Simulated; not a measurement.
# Co3B2Os, a composed functional: a self-consistent calculation at fixed positions

Program: an electronic-structure code (development build), plane waves with its own PAW datasets. The cell is a known structure type with other elements put in, at an estimated volume. It was generated, and needn't be a real material.

## Input

Lengths are in Å, energies in eV and positions fractional. Keys for the starting density, mixing and convergence are left out.

```yaml
crystal:
  lattice:
    - [4.77249687, 0.0, 0.0]
    - [-2.38624843, 4.13310469, 0.0]
    - [0.0, 0.0, 2.83146122]
  atoms:
    - { symbol: Co, position: [0.5, 0.0, 0.5] }
    - { symbol: Co, position: [0.5, 0.5, 0.5] }
    - { symbol: Co, position: [0.0, 0.5, 0.5] }
    - { symbol: B, position: [0.3333, 0.6667, 0.0] }
    - { symbol: B, position: [0.6666, 0.3333, 0.0] }
    - { symbol: Os, position: [0.0, 0.0, 0.0] }
kpoints:
  mp_grid: { grid: [4, 4, 6], shift: [0.0, 0.0, 0.5] }
magnetization:
  spin_polarized: false
scf:
  occupations: { method: cold, width: 0.0671 }
  lower_state_search: "off"
hamiltonian:
  pseudopotentials: { kind: paw }
  xc: { exchange: r2scan, correlation: pbe }
basis:
  ecutwfc: 500
```

## Result

- Free energy: -27100.0122 eV per cell, -4516.6687 eV per atom (its zero depends on the PAW datasets)
- Energy extrapolated to zero smearing: -27100.0136 eV per cell
- Valence electrons: 73
- k-points at the start of the run: 21
- Spin: not polarised

Electrons near each atom are the smooth valence density's integral over a sphere (radii in Å: Co 1.39, B 1.15, Os 1.40). The spheres may overlap, only waves up to 11 Å⁻¹ are summed, and the values aren't ionic charges.

| Atom | Electrons |
|---|---|
| Co 1 | 17.89 |
| Co 2 | 17.89 |
| Co 3 | 17.89 |
| B 4 | 3.46 |
| B 5 | 3.46 |
| Os 6 | 14.71 |

Long-wave Fourier components of the smooth valence density, as its integral over the cell times exp(-iG·r), in electrons:

| h k l | d, Å | Re | Im |
|---|---|---|---|
| 0 1 0 | 4.133 | -4.69 | 0.00 |
| 1 0 0 | 4.133 | -4.69 | 0.00 |
| 1 -1 0 | 4.133 | -4.69 | 0.00 |
| 0 0 1 | 2.832 | -25.8 | 0.00 |
| 1 1 0 | 2.386 | -2.41 | 0.00 |
| 1 -2 0 | 2.386 | -2.41 | 0.00 |
| 2 -1 0 | 2.386 | -2.41 | 0.00 |
| 0 1 1 | 2.336 | 16.6 | 0.00 |
| 0 1 -1 | 2.336 | 16.6 | 0.00 |
| 1 0 1 | 2.336 | 16.6 | 0.00 |
| 1 0 -1 | 2.336 | 16.6 | 0.00 |
| 1 -1 1 | 2.336 | 16.6 | 0.00 |
| 1 -1 -1 | 2.336 | 16.6 | 0.00 |
| 0 2 0 | 2.067 | 34.3 | 0.00 |

This state isn't known to be the ground state.
